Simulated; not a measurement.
# B6Ni3Ce2, r2SCAN: a self-consistent calculation at fixed positions

Program: an electronic-structure code (development build), plane waves with its own PAW datasets. The cell is a known structure type with other elements put in, at an estimated volume. It was generated, and needn't be a real material.

## Input

Lengths are in Å, energies in eV and positions fractional. Keys for the starting density, mixing and convergence are left out.

```yaml
crystal:
  lattice:
    - [3.917133, 4.427951, 0.0]
    - [3.917133, -4.427951, 0.0]
    - [0.0, 0.0, -3.531067]
  atoms:
    - { symbol: B, position: [0.391, 0.077, 0.5] }
    - { symbol: B, position: [0.609, 0.923, 0.5] }
    - { symbol: B, position: [0.077, 0.391, 0.5] }
    - { symbol: B, position: [0.923, 0.609, 0.5] }
    - { symbol: Ni, position: [0.0, 0.0, 0.5] }
    - { symbol: B, position: [0.376, 0.376, 0.5] }
    - { symbol: B, position: [0.624, 0.624, 0.5] }
    - { symbol: Ni, position: [0.223, 0.223, 0.0] }
    - { symbol: Ni, position: [0.777, 0.777, 0.0] }
    - { symbol: Ce, position: [0.2768, 0.7232, 0.0] }
    - { symbol: Ce, position: [0.7232, 0.2768, 0.0] }
kpoints:
  mp_grid: { grid: [3, 3, 5], shift: [0.0, 0.0, 0.5] }
magnetization:
  spin_polarized: false
scf:
  occupations: { method: fermi_dirac }
  lower_state_search: standard
hamiltonian:
  pseudopotentials: { kind: paw }
  xc: r2scan
basis:
  ecutwfc: 500
```

## Result

- Free energy: -31660.1788 eV per cell, -2878.1981 eV per atom (its zero depends on the PAW datasets)
- Energy extrapolated to zero smearing: -31660.0368 eV per cell
- Valence electrons: 96
- k-points at the start of the run: 12
- Spin: not polarised

Electrons near each atom are the smooth valence density's integral over a sphere (radii in Å: B 1.15, Ni 1.38, Ce 1.40). The spheres may overlap, only waves up to 11 Å⁻¹ are summed, and the values aren't ionic charges.

| Atom | Electrons |
|---|---|
| B 1 | 3.18 |
| B 2 | 3.18 |
| B 3 | 3.18 |
| B 4 | 3.18 |
| Ni 5 | 17.91 |
| B 6 | 3.18 |
| B 7 | 3.18 |
| Ni 8 | 18.16 |
| Ni 9 | 18.16 |
| Ce 10 | 9.42 |
| Ce 11 | 9.42 |

Long-wave Fourier components of the smooth valence density, as its integral over the cell times exp(-iG·r), in electrons:

| h k l | d, Å | Re | Im |
|---|---|---|---|
| 0 1 0 | 5.868 | 16.2 | 0.00 |
| 1 0 0 | 5.868 | 16.2 | 0.00 |
| 1 -1 0 | 4.428 | 33.8 | 0.00 |
| 1 1 0 | 3.917 | -7.75 | 0.00 |
| 0 0 1 | 3.531 | 15.8 | 0.00 |
| 0 1 1 | 3.026 | -8.87 | 0.00 |
| 0 1 -1 | 3.026 | -8.87 | 0.00 |
| 1 0 1 | 3.026 | -8.87 | 0.00 |
| 1 0 -1 | 3.026 | -8.87 | 0.00 |
| 0 2 0 | 2.934 | -17.8 | 0.00 |
| 2 0 0 | 2.934 | -17.8 | 0.00 |
| 1 -2 0 | 2.762 | 19.0 | 0.00 |
| 2 -1 0 | 2.762 | 19.0 | 0.00 |
| 1 -1 1 | 2.761 | 5.38 | 0.00 |

This state isn't known to be the ground state.
